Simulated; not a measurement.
# NaF11Zr2Pd, PBE +U: a self-consistent calculation at fixed positions

Program: an electronic-structure code (development build), plane waves with its own PAW datasets. The cell is strained, with displaced atoms. It was generated, and needn't be a real material.

## Input

Lengths are in Å, energies in eV and positions fractional. Keys for the starting density, mixing and convergence are left out.

```yaml
crystal:
  lattice:
    - [5.733615, -2.04374, 4.97207]
    - [-0.836754, 5.70033, -0.030943]
    - [-2.161999, -1.987435, 4.98103]
  atoms:
    - { symbol: Na, position: [0.003779, 0.99593, 0.989533] }
    - { symbol: F, position: [0.347292, 0.738644, 0.258241] }
    - { symbol: F, position: [0.653586, 0.254578, 0.738934] }
    - { symbol: F, position: [0.502784, 0.500266, 0.498608] }
    - { symbol: F, position: [0.69764, 0.201276, 0.222919] }
    - { symbol: F, position: [0.300954, 0.787719, 0.773006] }
    - { symbol: Zr, position: [0.227195, 0.493448, 0.503001] }
    - { symbol: Zr, position: [0.768179, 0.504023, 0.506505] }
    - { symbol: Pd, position: [0.497756, 0.999783, 0.999258] }
    - { symbol: F, position: [0.997133, 0.336088, 0.337238] }
    - { symbol: F, position: [0.997555, 0.666717, 0.662798] }
    - { symbol: F, position: [0.298675, 0.215095, 0.20155] }
    - { symbol: F, position: [0.699239, 0.787122, 0.809071] }
    - { symbol: F, position: [0.108196, 0.271242, 0.737873] }
    - { symbol: F, position: [0.890897, 0.73341, 0.27183] }
kpoints:
  mp_grid: { grid: [3, 4, 4], shift: [0.5, 0.0, 0.5] }
magnetization:
  spin_polarized: false
scf:
  occupations: { method: fermi_dirac }
  lower_state_search: "off"
hamiltonian:
  pseudopotentials: { kind: paw }
  xc: pbe
  hubbard:
    projectors: all-electron-ortho-atomic
    sites: [{ species: Pd, l: d, u_eff: 1.12 }]
total_charge: 2
basis:
  ecutwfc: 420
```

## Result

- Free energy: -25739.3882 eV per cell, -1715.9592 eV per atom (its zero depends on the PAW datasets)
- Energy extrapolated to zero smearing: -25739.3380 eV per cell
- Valence electrons: 126
- k-points at the start of the run: 24
- Spin: not polarised

Electrons near each atom are the smooth valence density's integral over a sphere (radii in Å: Na 1.40, F 0.96, Zr 1.40, Pd 1.40). The spheres may overlap, only waves up to 11 Å⁻¹ are summed, and the values aren't ionic charges.

| Atom | Electrons |
|---|---|
| Na 1 | 8.30 |
| F 2 | 6.64 |
| F 3 | 6.65 |
| F 4 | 6.72 |
| F 5 | 6.61 |
| F 6 | 6.65 |
| Zr 7 | 10.38 |
| Zr 8 | 10.36 |
| Pd 9 | 16.58 |
| F 10 | 6.72 |
| F 11 | 6.73 |
| F 12 | 6.63 |
| F 13 | 6.62 |
| F 14 | 6.71 |
| F 15 | 6.69 |

Eigenvalues of the Hubbard occupation matrices (for one spin):

- Pd 9 4d: 0.50 0.53 0.98 0.98 0.99

Long-wave Fourier components of the smooth valence density, as its integral over the cell times exp(-iG·r), in electrons:

| h k l | d, Å | Re | Im |
|---|---|---|---|
| 1 0 0 | 7.006 | -4.07 | -0.03 |
| 0 0 1 | 5.301 | -4.02 | 0.95 |
| 0 1 0 | 5.271 | -3.77 | 0.28 |
| 1 -1 0 | 4.970 | -13.6 | 0.06 |
| 1 0 1 | 4.967 | -13.9 | 0.21 |
| 1 -1 1 | 4.583 | -6.83 | 0.33 |
| 0 1 -1 | 4.133 | 54.6 | 0.30 |
| 1 0 -1 | 3.743 | -8.36 | -1.04 |
| 1 1 0 | 3.720 | -8.63 | 0.28 |
| 2 -1 1 | 3.594 | 1.81 | 1.09 |
| 2 0 0 | 3.503 | 3.91 | -0.34 |
| 0 1 1 | 3.438 | 35.7 | 0.23 |
| 2 -1 0 | 3.415 | 37.8 | -0.32 |
| 2 0 1 | 3.406 | 36.9 | -0.01 |

This state isn't known to be the ground state.
